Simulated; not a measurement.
# Co2N4C2, a composed functional: a self-consistent calculation at fixed positions

Program: an electronic-structure code (development build), plane waves with its own PAW datasets. The cell is disordered. It was generated, and needn't be a real material.

## Input

Lengths are in Å, energies in eV and positions fractional. Keys for the starting density, mixing and convergence are left out.

```yaml
crystal:
  lattice:
    - [4.442169, 0.891652, 0.708654]
    - [-0.767142, 4.531615, -0.157186]
    - [-0.403684, 0.180834, 4.051668]
  atoms:
    - { symbol: Co, position: [0.444806, 0.252263, 0.271678] }
    - { symbol: Co, position: [0.787277, 0.951645, 0.70169] }
    - { symbol: "N", position: [0.829746, 0.414059, 0.917508] }
    - { symbol: "N", position: [0.70927, 0.719357, 0.217002] }
    - { symbol: "N", position: [0.201101, 0.224131, 0.789814] }
    - { symbol: "N", position: [0.291821, 0.842992, 0.594417] }
    - { symbol: C, position: [0.174128, 0.64505, 0.022917] }
    - { symbol: C, position: [0.019445, 0.519055, 0.480955] }
kpoints:
  mp_grid: { grid: [4, 4, 5], shift: [0.5, 0.5, 0.5] }
magnetization:
  spin_polarized: false
scf:
  occupations: { method: fermi_dirac }
  lower_state_search: "off"
hamiltonian:
  pseudopotentials: { kind: paw }
  xc:
    exchange: { pbe: { weight: 1.0, kappa: 1.061, mu: 0.223 } }
    correlation: pbe
basis:
  ecutwfc: 420
```

## Result

- Free energy: -12280.5975 eV per cell, -1535.0747 eV per atom (its zero depends on the PAW datasets)
- Energy extrapolated to zero smearing: -12280.4502 eV per cell
- Valence electrons: 62
- k-points at the start of the run: 40
- Spin: not polarised

Electrons near each atom are the smooth valence density's integral over a sphere (radii in Å: Co 1.39, N 1.02, C 1.06). The spheres may overlap, only waves up to 11 Å⁻¹ are summed, and the values aren't ionic charges.

| Atom | Electrons |
|---|---|
| Co 1 | 16.13 |
| Co 2 | 16.16 |
| N 3 | 4.46 |
| N 4 | 4.38 |
| N 5 | 4.44 |
| N 6 | 4.41 |
| C 7 | 3.17 |
| C 8 | 3.24 |

Long-wave Fourier components of the smooth valence density, as the integral over the cell of the density times exp(-iG·r), in electrons:

| h k l | d, Å | Re | Im |
|---|---|---|---|
| 0 1 0 | 4.596 | 7.55 | -6.19 |
| 1 0 0 | 4.575 | -4.94 | 5.89 |
| 0 0 1 | 4.066 | -4.24 | 2.77 |
| 1 1 0 | 3.280 | -10.2 | 18.9 |
| 1 -1 0 | 3.205 | 7.29 | -2.60 |
| 1 0 1 | 3.143 | -8.21 | 16.6 |
| 0 1 1 | 3.083 | -16.9 | 11.0 |
| 0 1 -1 | 3.009 | 3.62 | -14.6 |
| 1 0 -1 | 2.944 | 11.4 | -15.6 |
| 1 1 1 | 2.638 | 3.44 | -0.76 |
| 1 -1 1 | 2.553 | -19.7 | -2.15 |
| 1 -1 -1 | 2.483 | 17.7 | -0.94 |
| 1 1 -1 | 2.476 | -2.00 | -8.98 |
| 0 2 0 | 2.298 | -5.26 | 7.47 |

This state isn't known to be the ground state. Spin polarisation was switched off, and a magnetic state may lie much lower.
